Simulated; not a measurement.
# Te2Cu3O6Br2, r2SCAN: a self-consistent calculation at fixed positions

Program: an electronic-structure code (development build), plane waves with its own PAW datasets. The cell is a slab in vacuum. It was generated, and needn't be a real material.

## Input

Lengths are in Å, energies in eV and positions fractional. Keys for the starting density, mixing and convergence are left out.

```yaml
crystal:
  lattice:
    - [5.7543, 0.0, 0.0]
    - [2.13506, 5.338759, 0.0]
    - [0.0, 0.0, 17.437768]
  atoms:
    - { symbol: Te, position: [0.877467, 0.836004, 0.355689] }
    - { symbol: Te, position: [0.397491, 0.380906, 0.117866] }
    - { symbol: Cu, position: [0.25601, 0.262286, 0.29212] }
    - { symbol: Cu, position: [0.029452, 0.98618, 0.168597] }
    - { symbol: O, position: [0.551109, 0.947676, 0.293354] }
    - { symbol: O, position: [0.284624, 0.698114, 0.17523] }
    - { symbol: O, position: [0.711267, 0.329655, 0.168802] }
    - { symbol: O, position: [0.951635, 0.585364, 0.283431] }
    - { symbol: Cu, position: [0.623766, 0.640259, 0.219099] }
    - { symbol: O, position: [0.220587, 0.218307, 0.181491] }
    - { symbol: O, position: [0.056462, 0.992859, 0.287696] }
    - { symbol: Br, position: [0.441443, 0.40696, 0.393341] }
    - { symbol: Br, position: [0.838356, 0.812538, 0.07024] }
kpoints:
  mp_grid: { grid: [4, 4, 1], shift: [0.0, 0.0, 0.0] }
magnetization:
  spin_polarized: false
scf:
  occupations: { method: cold, width: 0.0398 }
  lower_state_search: "off"
hamiltonian:
  pseudopotentials: { kind: paw }
  xc: r2scan
basis:
  ecutwfc: 500
```

## Result

- Free energy: -42873.4476 eV per cell, -3297.9575 eV per atom (its zero depends on the PAW datasets)
- Energy extrapolated to zero smearing: -42873.4464 eV per cell
- Valence electrons: 139
- k-points at the start of the run: 10
- Spin: not polarised

Electrons near each atom are the smooth valence density's integral over a sphere (radii in Å: Te 1.40, Cu 1.40, O 0.95, Br 1.40). The spheres may overlap, only waves up to 11 Å⁻¹ are summed, and the values aren't ionic charges.

| Atom | Electrons |
|---|---|
| Te 1 | 14.38 |
| Te 2 | 14.35 |
| Cu 3 | 18.73 |
| Cu 4 | 19.00 |
| O 5 | 5.62 |
| O 6 | 5.76 |
| O 7 | 5.71 |
| O 8 | 5.76 |
| Cu 9 | 18.68 |
| O 10 | 5.70 |
| O 11 | 5.63 |
| Br 12 | 6.08 |
| Br 13 | 6.07 |

Long-wave Fourier components of the smooth valence density, as its integral over the cell times exp(-iG·r), in electrons:

| h k l | d, Å | Re | Im |
|---|---|---|---|
| 0 0 1 | 17.438 | 14.5 | -116 |
| 0 0 2 | 8.719 | -64.7 | -18.3 |
| 0 0 3 | 5.813 | -12.1 | 16.3 |
| 1 0 0 | 5.343 | 4.50 | -8.40 |
| 0 1 0 | 5.339 | 2.38 | 1.70 |
| 1 0 1 | 5.109 | -10.8 | -7.01 |
| 1 0 -1 | 5.109 | 6.21 | 1.73 |
| 0 1 1 | 5.105 | -1.32 | -4.80 |
| 0 1 -1 | 5.105 | -3.38 | 0.80 |
| 1 1 0 | 4.763 | -1.97 | 12.5 |
| 1 1 1 | 4.595 | 17.4 | 0.03 |
| 1 1 -1 | 4.595 | 12.1 | -7.20 |
| 1 0 2 | 4.556 | -8.07 | 12.0 |
| 1 0 -2 | 4.556 | 1.23 | 2.37 |

This state isn't known to be the ground state.
